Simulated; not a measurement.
# PdCoO2, a composed functional: a self-consistent calculation at fixed positions

Program: an electronic-structure code (development build), plane waves with its own PAW datasets. The cell is strained, with displaced atoms. It was generated, and needn't be a real material.

## Input

Lengths are in Å, energies in eV and positions fractional. Keys for the starting density, mixing and convergence are left out.

```yaml
crystal:
  lattice:
    - [1.40611, 2.558134, -0.027139]
    - [-1.407863, 2.559146, 0.010028]
    - [-0.077278, -1.726455, 5.905094]
  atoms:
    - { symbol: Pd, position: [0.975456, 0.016722, 0.003098], spin: 1.0 }
    - { symbol: Co, position: [0.493527, 0.503047, 0.509349], spin: -3.0 }
    - { symbol: O, position: [0.120478, 0.10885, 0.337703], spin: 0.0 }
    - { symbol: O, position: [0.875208, 0.897287, 0.652955], spin: 0.0 }
kpoints:
  mp_grid: { grid: [7, 7, 3], shift: [0, 0, 0] }
magnetization:
  spin_polarized: true
scf:
  occupations: { method: fermi_dirac }
hamiltonian:
  pseudopotentials: { kind: paw }
  xc: { exchange: pbesol, correlation: pbesol, exx: { coeff: 0.31 } }
basis:
  ecutwfc: 420
```

## Result

- Free energy: -13159.9937 eV per cell, -3289.9984 eV per atom (its zero depends on the PAW datasets)
- Energy extrapolated to zero smearing: -13159.9909 eV per cell
- Valence electrons: 47
- k-points at the start of the run: 74
- Spin: collinear, with every site's spin moment under 0.01 μB

Electrons near each atom are the smooth valence density's integral over a sphere (radii in Å: Pd 1.40, Co 1.39, O 0.95). The spheres may overlap, only waves up to 11 Å⁻¹ are summed, and the values aren't ionic charges.

| Atom | Electrons |
|---|---|
| Pd 1 | 17.35 |
| Co 2 | 17.94 |
| O 3 | 5.75 |
| O 4 | 5.81 |

Long-wave Fourier components of the smooth valence density, as its integral over the cell times exp(-iG·r), in electrons:

| h k l | d, Å | Re | Im |
|---|---|---|---|
| 0 0 1 | 5.898 | -5.60 | 0.40 |
| 0 0 2 | 2.949 | 20.3 | -2.08 |
| 1 1 -1 | 2.535 | 4.45 | -0.45 |
| 1 1 0 | 2.453 | 21.7 | 0.71 |
| 0 1 0 | 2.449 | 4.36 | -0.89 |
| 1 0 0 | 2.432 | 3.72 | 1.09 |
| 1 0 -1 | 2.390 | 21.4 | 2.65 |
| 0 1 -1 | 2.364 | 20.6 | -0.40 |
| 1 1 -2 | 2.221 | 12.2 | 2.62 |
| 0 1 1 | 2.172 | 12.1 | -1.89 |
| 1 0 1 | 2.129 | 11.7 | 0.64 |
| 1 1 1 | 2.067 | -7.67 | 0.47 |
| 1 0 -2 | 2.048 | -7.76 | 0.20 |
| 0 1 -2 | 2.005 | -7.31 | -1.02 |

This state isn't known to be the ground state.
